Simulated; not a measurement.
# SbPd3, PBEsol with spin-orbit coupling: a self-consistent calculation at fixed positions

Program: an electronic-structure code (development build), plane waves with its own PAW datasets. The cell is a known structure type with other elements put in, at an estimated volume. It was generated, and needn't be a real material.

## Input

Lengths are in Å, energies in eV and positions fractional. Keys for the starting density, mixing and convergence are left out.

```yaml
crystal:
  lattice:
    - [2.841416, 0.0, 0.0]
    - [0.0, 4.965351, 0.0]
    - [0.0, 0.0, 4.580477]
  atoms:
    - { symbol: Sb, position: [0.0, 0.0, 0.0] }
    - { symbol: Pd, position: [0.5, 0.5, 0.0] }
    - { symbol: Pd, position: [0.0, 0.65, 0.5] }
    - { symbol: Pd, position: [0.5, 0.17, 0.5] }
kpoints:
  mp_grid: { grid: [6, 4, 4], shift: [0.0, 0.0, 0.5] }
magnetization:
  noncollinear: true
  spin_orbit: true
scf:
  occupations: { method: fermi_dirac }
hamiltonian:
  pseudopotentials: { kind: paw_fr }
  xc: pbesol
basis:
  ecutwfc: 420
```

## Result

- Free energy: -27137.4697 eV per cell, -6784.3674 eV per atom (its zero depends on the PAW datasets)
- Energy extrapolated to zero smearing: -27137.4232 eV per cell
- Valence electrons: 69
- k-points at the start of the run: 24
- Spin: spinor wavefunctions, with every site's spin moment under 0.01 μB

Electrons near each atom are the smooth valence density's integral over a sphere (radii in Å: Sb 1.40, Pd 1.40). The spheres may overlap, only waves up to 11 Å⁻¹ are summed, and the values aren't ionic charges.

| Atom | Electrons |
|---|---|
| Sb 1 | 13.23 |
| Pd 2 | 17.38 |
| Pd 3 | 17.31 |
| Pd 4 | 17.38 |

Long-wave Fourier components of the smooth valence density, as its integral over the cell times exp(-iG·r), in electrons:

| h k l | d, Å | Re | Im |
|---|---|---|---|
| 0 1 0 | 4.965 | -4.89 | -1.01 |
| 0 0 1 | 4.580 | -3.27 | 0.00 |
| 0 1 1 | 3.367 | -1.68 | 0.84 |
| 0 1 -1 | 3.367 | -1.68 | 0.84 |
| 1 0 0 | 2.841 | -2.71 | 0.00 |
| 0 2 0 | 2.483 | 8.93 | -17.5 |
| 1 1 0 | 2.466 | 6.69 | 16.3 |
| 1 -1 0 | 2.466 | 6.69 | -16.3 |
| 1 0 1 | 2.415 | -2.24 | 0.00 |
| 1 0 -1 | 2.415 | -2.24 | 0.00 |
| 0 0 2 | 2.290 | 33.5 | 0.00 |
| 0 2 1 | 2.183 | 21.9 | 15.0 |
| 0 2 -1 | 2.183 | 21.9 | 15.0 |
| 1 1 1 | 2.171 | 23.6 | -14.0 |

This state isn't known to be the ground state.
